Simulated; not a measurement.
# SiAu3Dy, a composed functional: a self-consistent calculation at fixed positions

Program: an electronic-structure code (development build), plane waves with its own PAW datasets. The cell is a known structure type with other elements put in, at an estimated volume. It was generated, and needn't be a real material.

## Input

Lengths are in Å, energies in eV and positions fractional. Keys for the starting density, mixing and convergence are left out.

```yaml
crystal:
  lattice:
    - [4.653546, 0.0, 0.0]
    - [0.0, 4.653546, 0.0]
    - [0.0, 0.0, 4.653546]
  atoms:
    - { symbol: Si, position: [0.5, 0.5, 0.5] }
    - { symbol: Au, position: [0.0, 0.5, 0.5] }
    - { symbol: Au, position: [0.5, 0.0, 0.5] }
    - { symbol: Au, position: [0.5, 0.5, 0.0] }
    - { symbol: Dy, position: [0.0, 0.0, 0.0] }
kpoints:
  mp_grid: { grid: [4, 4, 4], shift: [0.5, 0.5, 0.5] }
magnetization:
  spin_polarized: false
scf:
  occupations: { method: fermi_dirac }
  lower_state_search: "off"
hamiltonian:
  pseudopotentials: { kind: paw }
  xc: { exchange: { slater: 0.58, b88: 0.42 }, correlation: pbe }
basis:
  ecutwfc: 420
```

## Result

- Free energy: -49904.4586 eV per cell, -9980.8917 eV per atom (its zero depends on the PAW datasets)
- Energy extrapolated to zero smearing: -49904.0221 eV per cell
- Valence electrons: 81
- k-points at the start of the run: 4
- Spin: not polarised

Electrons near each atom are the smooth valence density's integral over a sphere (radii in Å: Si 1.40, Au 1.40, Dy 1.40). The spheres may overlap, only waves up to 11 Å⁻¹ are summed, and the values aren't ionic charges.

| Atom | Electrons |
|---|---|
| Si 1 | 4.47 |
| Au 2 | 18.00 |
| Au 3 | 18.00 |
| Au 4 | 18.00 |
| Dy 5 | 17.75 |

Long-wave Fourier components of the smooth valence density, as its integral over the cell times exp(-iG·r), in electrons:

| h k l | d, Å | Re | Im |
|---|---|---|---|
| 0 0 1 | 4.654 | -1.71 | 0.00 |
| 0 1 0 | 4.654 | -1.71 | 0.00 |
| 1 0 0 | 4.654 | -1.71 | 0.00 |
| 0 1 1 | 3.291 | 2.13 | 0.00 |
| 0 1 -1 | 3.291 | 2.13 | 0.00 |
| 1 0 1 | 3.291 | 2.13 | 0.00 |
| 1 0 -1 | 3.291 | 2.13 | 0.00 |
| 1 1 0 | 3.291 | 2.13 | 0.00 |
| 1 -1 0 | 3.291 | 2.13 | 0.00 |
| 1 1 1 | 2.687 | 42.3 | 0.00 |
| 1 1 -1 | 2.687 | 42.3 | 0.00 |
| 1 -1 1 | 2.687 | 42.3 | 0.00 |
| 1 -1 -1 | 2.687 | 42.3 | 0.00 |
| 0 0 2 | 2.327 | 37.1 | 0.00 |

This state isn't known to be the ground state.
